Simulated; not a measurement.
# Pb2S2, LDA: a self-consistent calculation at fixed positions

Program: an electronic-structure code (development build), plane waves with its own PAW datasets. The cell is disordered. It was generated, and needn't be a real material.

## Input

Lengths are in Å, energies in eV and positions fractional. Keys for the starting density, mixing and convergence are left out.

```yaml
crystal:
  lattice:
    - [5.750651, -0.069437, 0.16372]
    - [0.40892, 4.592049, 1.15752]
    - [0.157051, -0.152885, 4.399293]
  atoms:
    - { symbol: Pb, position: [0.602689, 0.085131, 0.445074] }
    - { symbol: Pb, position: [0.09338, 0.216532, 0.82533] }
    - { symbol: S, position: [0.965684, 0.650096, 0.239315] }
    - { symbol: S, position: [0.440154, 0.673778, 0.048597] }
kpoints:
  mp_grid: { grid: [3, 4, 4], shift: [0.0, 0.5, 0.5] }
magnetization:
  spin_polarized: false
scf:
  occupations: { method: fermi_dirac }
  lower_state_search: "off"
hamiltonian:
  pseudopotentials: { kind: paw }
  xc: lda
basis:
  ecutwfc: 420
```

## Result

- Free energy: -24943.3521 eV per cell, -6235.8380 eV per atom (its zero depends on the PAW datasets)
- Energy extrapolated to zero smearing: -24943.3089 eV per cell
- Valence electrons: 40
- k-points at the start of the run: 24
- Spin: not polarised

Electrons near each atom are the smooth valence density's integral over a sphere (radii in Å: Pb 1.40, S 1.32). The spheres may overlap, only waves up to 11 Å⁻¹ are summed, and the values aren't ionic charges.

| Atom | Electrons |
|---|---|
| Pb 1 | 11.83 |
| Pb 2 | 11.83 |
| S 3 | 5.04 |
| S 4 | 5.02 |

Long-wave Fourier components of the smooth valence density, as its integral over the cell times exp(-iG·r), in electrons:

| h k l | d, Å | Re | Im |
|---|---|---|---|
| 1 0 0 | 5.728 | 0.58 | -0.18 |
| 0 1 0 | 4.633 | 6.51 | -8.04 |
| 0 0 1 | 4.299 | -0.69 | 0.24 |
| 1 1 0 | 3.731 | -6.71 | -0.03 |
| 0 1 1 | 3.541 | 1.85 | 4.79 |
| 1 0 1 | 3.521 | 13.3 | -1.71 |
| 1 -1 0 | 3.486 | -3.35 | 7.14 |
| 1 0 -1 | 3.361 | 0.73 | -14.0 |
| 1 1 1 | 3.146 | 13.5 | -11.8 |
| 1 -1 -1 | 2.894 | 14.9 | -4.21 |
| 0 1 -1 | 2.867 | -13.6 | 1.41 |
| 2 0 0 | 2.864 | 8.62 | -10.6 |
| 1 1 -1 | 2.575 | -5.61 | -8.89 |
| 1 -1 1 | 2.553 | 3.25 | 9.60 |

This state isn't known to be the ground state.
